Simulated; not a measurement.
# Nd4, HSE06: a self-consistent calculation at fixed positions

Program: an electronic-structure code (development build), plane waves with its own PAW datasets. The cell matches entry 9008526 of the Crystallography Open Database, at 1.041 times its volume per atom.

## Input

Lengths are in Å, energies in eV and positions fractional. Keys for the starting density, mixing and convergence are left out.

```yaml
crystal:
  lattice:
    - [1.853597, 3.21052, 0.0]
    - [-1.853597, 3.21052, 0.0]
    - [0.0, 0.0, 11.958208]
  atoms:
    - { symbol: Nd, position: [0.0, 0.0, 0.0], spin: 3.0 }
    - { symbol: Nd, position: [0.0, 0.0, 0.5], spin: -3.0 }
    - { symbol: Nd, position: [0.33333, 0.33334, 0.75], spin: 3.0 }
    - { symbol: Nd, position: [0.66666, 0.66667, 0.25], spin: -3.0 }
kpoints:
  mp_grid: { grid: [6, 6, 2], shift: [0, 0, 0] }
magnetization:
  spin_polarized: true
scf:
  occupations: { method: fermi_dirac }
hamiltonian:
  pseudopotentials: { kind: paw }
  xc: hse06
basis:
  ecutwfc: 420
```

## Result

- Free energy: -29335.2087 eV per cell, -7333.8022 eV per atom (its zero depends on the PAW datasets)
- Energy extrapolated to zero smearing: -29335.1373 eV per cell
- Valence electrons: 56
- k-points at the start of the run: 14
- Spin: collinear
- Total spin moment of the cell: about 0.0 μB

Electrons near each atom are the smooth valence density's integral over a sphere (radii in Å: Nd 1.40). The spheres may overlap, only waves up to 11 Å⁻¹ are summed, and the values aren't ionic charges. The spin moments are the program's own, from other spheres that don't overlap.

| Atom | Electrons | Spin moment, μB |
|---|---|---|
| Nd 1 | 11.46 | 3.54 |
| Nd 2 | 11.46 | -3.54 |
| Nd 3 | 11.45 | 3.41 |
| Nd 4 | 11.45 | -3.41 |

Long-wave Fourier components of the smooth valence density, as its integral over the cell times exp(-iG·r), in electrons:

| h k l | d, Å | Re | Im |
|---|---|---|---|
| 1 1 0 | 3.211 | 6.93 | 0.00 |
| 0 1 0 | 3.211 | 6.93 | 0.00 |
| 1 0 0 | 3.211 | 6.93 | 0.00 |
| 0 1 1 | 3.101 | 11.5 | 0.01 |
| 0 1 -1 | 3.101 | -11.5 | 0.01 |
| 1 0 1 | 3.101 | 11.5 | 0.01 |
| 1 0 -1 | 3.101 | -11.5 | 0.01 |
| 1 1 1 | 3.101 | -11.5 | -0.01 |
| 1 1 -1 | 3.101 | 11.5 | -0.01 |
| 0 0 4 | 2.990 | 25.5 | -0.02 |
| 1 1 2 | 2.829 | 17.9 | 0.00 |
| 1 1 -2 | 2.829 | 17.9 | 0.00 |
| 0 1 2 | 2.829 | 17.9 | 0.00 |
| 0 1 -2 | 2.829 | 17.9 | 0.00 |

This state isn't known to be the ground state. A hybrid can settle in a wrong state on a partly filled d or f shell, so these values are doubtful.
